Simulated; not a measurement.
# Rh, revPBE0: a self-consistent calculation at fixed positions

Program: an electronic-structure code (development build), plane waves with its own PAW datasets. The system is an isolated atom, molecule or cluster in a periodic box.

## Input

Lengths are in Å, energies in eV and positions fractional. Keys for the starting density, mixing and convergence are left out.

```yaml
crystal:
  lattice:
    - [8.604782, 0.0, 0.0]
    - [0.0, 8.604782, 0.0]
    - [0.0, 0.0, 8.604782]
  atoms:
    - { symbol: Rh, position: [0.5, 0.5, 0.5], spin: 3.0 }
kpoints:
  mp_grid: { grid: [1, 1, 1], shift: [0, 0, 0] }
magnetization:
  spin_polarized: true
scf:
  occupations: { method: fermi_dirac }
hamiltonian:
  pseudopotentials: { kind: paw }
  xc: revpbe0
basis:
  ecutwfc: 420
```

## Result

- Free energy: -6404.2673 eV per cell, -6404.2673 eV per atom (its zero depends on the PAW datasets)
- Energy extrapolated to zero smearing: -6404.2673 eV per cell
- Valence electrons: 17
- k-points at the start of the run: 1
- Spin: collinear
- Total spin moment of the cell: about 3.0 μB

Electrons near each atom are the smooth valence density's integral over a sphere (radii in Å: Rh 1.40). The spheres may overlap, only waves up to 11 Å⁻¹ are summed, and the values aren't ionic charges. The spin moments are the program's own, from other spheres that don't overlap.

| Atom | Electrons | Spin moment, μB |
|---|---|---|
| Rh 1 | 15.59 | 2.98 |

Long-wave Fourier components of the smooth valence density, as its integral over the cell times exp(-iG·r), in electrons:

| h k l | d, Å | Re | Im |
|---|---|---|---|
| 0 0 1 | 8.605 | -15.9 | 0.00 |
| 0 1 0 | 8.605 | -15.9 | 0.00 |
| 1 0 0 | 8.605 | -15.9 | 0.00 |
| 0 1 1 | 6.085 | 14.9 | 0.00 |
| 0 1 -1 | 6.085 | 14.9 | 0.00 |
| 1 0 1 | 6.085 | 14.9 | 0.00 |
| 1 0 -1 | 6.085 | 14.9 | 0.00 |
| 1 1 0 | 6.085 | 14.9 | 0.00 |
| 1 -1 0 | 6.085 | 14.9 | 0.00 |
| 1 1 1 | 4.968 | -14.1 | 0.00 |
| 1 1 -1 | 4.968 | -14.1 | 0.00 |
| 1 -1 1 | 4.968 | -14.1 | 0.00 |
| 1 -1 -1 | 4.968 | -14.1 | 0.00 |
| 0 0 2 | 4.302 | 13.3 | 0.00 |

This state isn't known to be the ground state.
